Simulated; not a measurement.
# Zn2Ca4N4, r2SCAN: a self-consistent calculation at fixed positions

Program: an electronic-structure code (development build), plane waves with its own PAW datasets. The cell is strained, with displaced atoms. It was generated, and needn't be a real material.

## Input

Lengths are in Å, energies in eV and positions fractional. Keys for the starting density, mixing and convergence are left out.

```yaml
crystal:
  lattice:
    - [-0.000761, 7.094857, 0.022269]
    - [3.543957, -0.000381, -0.013908]
    - [1.796353, 1.753858, -6.259944]
  atoms:
    - { symbol: Zn, position: [0.021382, 0.063795, 0.979024] }
    - { symbol: Zn, position: [0.518158, 0.967973, 0.995923] }
    - { symbol: Ca, position: [0.174909, 0.3089, 0.338274] }
    - { symbol: Ca, position: [0.679519, 0.384059, 0.327047] }
    - { symbol: Ca, position: [0.34447, 0.644869, 0.667215] }
    - { symbol: Ca, position: [0.844638, 0.662026, 0.668466] }
    - { symbol: "N", position: [0.075032, 0.091736, 0.725578] }
    - { symbol: "N", position: [0.575892, 0.143902, 0.694846] }
    - { symbol: "N", position: [0.452116, 0.889699, 0.29235] }
    - { symbol: "N", position: [0.906807, 0.850521, 0.281806] }
kpoints:
  mp_grid: { grid: [3, 5, 3], shift: [0.0, 0.5, 0.0] }
magnetization:
  spin_polarized: false
scf:
  occupations: { method: fermi_dirac }
  lower_state_search: "off"
hamiltonian:
  pseudopotentials: { kind: paw }
  xc: r2scan
basis:
  ecutwfc: 500
```

## Result

- Free energy: -15484.5132 eV per cell, -1548.4513 eV per atom (its zero depends on the PAW datasets)
- Energy extrapolated to zero smearing: -15484.5124 eV per cell
- Valence electrons: 84
- k-points at the start of the run: 23
- Spin: not polarised

Electrons near each atom are the smooth valence density's integral over a sphere (radii in Å: Zn 1.40, Ca 1.40, N 1.02). The spheres may overlap, only waves up to 11 Å⁻¹ are summed, and the values aren't ionic charges.

| Atom | Electrons |
|---|---|
| Zn 1 | 12.40 |
| Zn 2 | 11.82 |
| Ca 3 | 8.54 |
| Ca 4 | 8.78 |
| Ca 5 | 8.64 |
| Ca 6 | 8.61 |
| N 7 | 5.05 |
| N 8 | 4.84 |
| N 9 | 4.83 |
| N 10 | 4.81 |

Long-wave Fourier components of the smooth valence density, as the integral over the cell of the density times exp(-iG·r), in electrons:

| h k l | d, Å | Re | Im |
|---|---|---|---|
| 1 0 0 | 6.837 | -0.41 | 1.20 |
| 0 0 1 | 6.258 | 0.20 | 1.61 |
| 1 0 1 | 5.388 | 2.60 | 1.40 |
| 1 0 -1 | 4.103 | -0.90 | -1.97 |
| 2 0 0 | 3.419 | 14.5 | -3.27 |
| 0 1 1 | 3.417 | 14.7 | -0.10 |
| 2 0 1 | 3.407 | 14.7 | -1.22 |
| 0 1 0 | 3.403 | 14.2 | -1.00 |
| 1 0 2 | 3.185 | 0.30 | 1.10 |
| 1 1 1 | 3.147 | -2.40 | -0.89 |
| 1 -1 0 | 3.142 | 3.29 | 2.87 |
| 0 0 2 | 3.129 | -8.47 | 2.53 |
| 1 -1 -1 | 2.974 | -0.03 | 5.29 |
| 1 1 0 | 2.959 | -2.19 | -6.16 |

This state isn't known to be the ground state.
